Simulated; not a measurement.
# Cl6HfTe4, a composed functional: a self-consistent calculation at fixed positions

Program: an electronic-structure code (development build), plane waves with its own PAW datasets. The cell is strained, with displaced atoms. It was generated, and needn't be a real material.

## Input

Lengths are in Å, energies in eV and positions fractional. Keys for the starting density, mixing and convergence are left out.

```yaml
crystal:
  lattice:
    - [6.919064, 0.063226, 0.007575]
    - [0.703135, 6.911201, -0.01463]
    - [2.01309, 2.042876, 7.425386]
  atoms:
    - { symbol: Cl, position: [0.129651, 0.641804, 0.112177] }
    - { symbol: Cl, position: [0.870132, 0.323447, 0.868662] }
    - { symbol: Hf, position: [0.97982, 0.973351, 0.013079] }
    - { symbol: Cl, position: [0.230162, 0.966649, 0.669109] }
    - { symbol: Cl, position: [0.798844, 0.961449, 0.274188] }
    - { symbol: Cl, position: [0.274379, 0.080171, 0.118737] }
    - { symbol: Cl, position: [0.762452, 0.878563, 0.918865] }
    - { symbol: Te, position: [0.509843, 0.42113, 0.284785] }
    - { symbol: Te, position: [0.505651, 0.563775, 0.747613] }
    - { symbol: Te, position: [0.315822, 0.680891, 0.503402] }
    - { symbol: Te, position: [0.710293, 0.287211, 0.54635] }
kpoints:
  mp_grid: { grid: [3, 3, 3], shift: [0.5, 0.5, 0.0] }
magnetization:
  spin_polarized: false
scf:
  occupations: { method: gaussian, width: 0.2754 }
  lower_state_search: "off"
hamiltonian:
  pseudopotentials: { kind: paw }
  xc:
    exchange: { pbe: { weight: 1.0, kappa: 0.717, mu: 0.1103 } }
    correlation: lyp
basis:
  ecutwfc: 420
```

## Result

- Free energy: -49391.5464 eV per cell, -4490.1406 eV per atom (its zero depends on the PAW datasets)
- Energy extrapolated to zero smearing: -49391.5423 eV per cell
- Valence electrons: 132
- k-points at the start of the run: 14
- Spin: not polarised

Electrons near each atom are the smooth valence density's integral over a sphere (radii in Å: Cl 1.28, Hf 1.40, Te 1.40). The spheres may overlap, only waves up to 11 Å⁻¹ are summed, and the values aren't ionic charges.

| Atom | Electrons |
|---|---|
| Cl 1 | 6.22 |
| Cl 2 | 6.22 |
| Hf 3 | 24.53 |
| Cl 4 | 6.18 |
| Cl 5 | 6.42 |
| Cl 6 | 6.16 |
| Cl 7 | 6.48 |
| Te 8 | 13.99 |
| Te 9 | 14.03 |
| Te 10 | 14.05 |
| Te 11 | 13.96 |

Long-wave Fourier components of the smooth valence density, as its integral over the cell times exp(-iG·r), in electrons:

| h k l | d, Å | Re | Im |
|---|---|---|---|
| 0 0 1 | 7.428 | 7.63 | 1.30 |
| 1 0 0 | 6.683 | -3.18 | 4.74 |
| 0 1 0 | 6.665 | 3.92 | 4.97 |
| 0 1 1 | 5.764 | 28.6 | 0.71 |
| 1 0 1 | 5.680 | 33.8 | 1.70 |
| 1 1 1 | 4.933 | 11.7 | 12.8 |
| 1 1 0 | 4.821 | 66.2 | 7.12 |
| 1 -1 0 | 4.623 | 21.9 | -0.72 |
| 1 0 -1 | 4.470 | 40.3 | 7.40 |
| 0 1 -1 | 4.420 | 34.3 | 10.2 |
| 1 -1 -1 | 3.956 | 38.5 | 4.83 |
| 1 -1 1 | 3.895 | 25.5 | -7.13 |
| 0 0 2 | 3.714 | 15.0 | -8.61 |
| 0 1 2 | 3.678 | 26.7 | -2.79 |

This state isn't known to be the ground state.
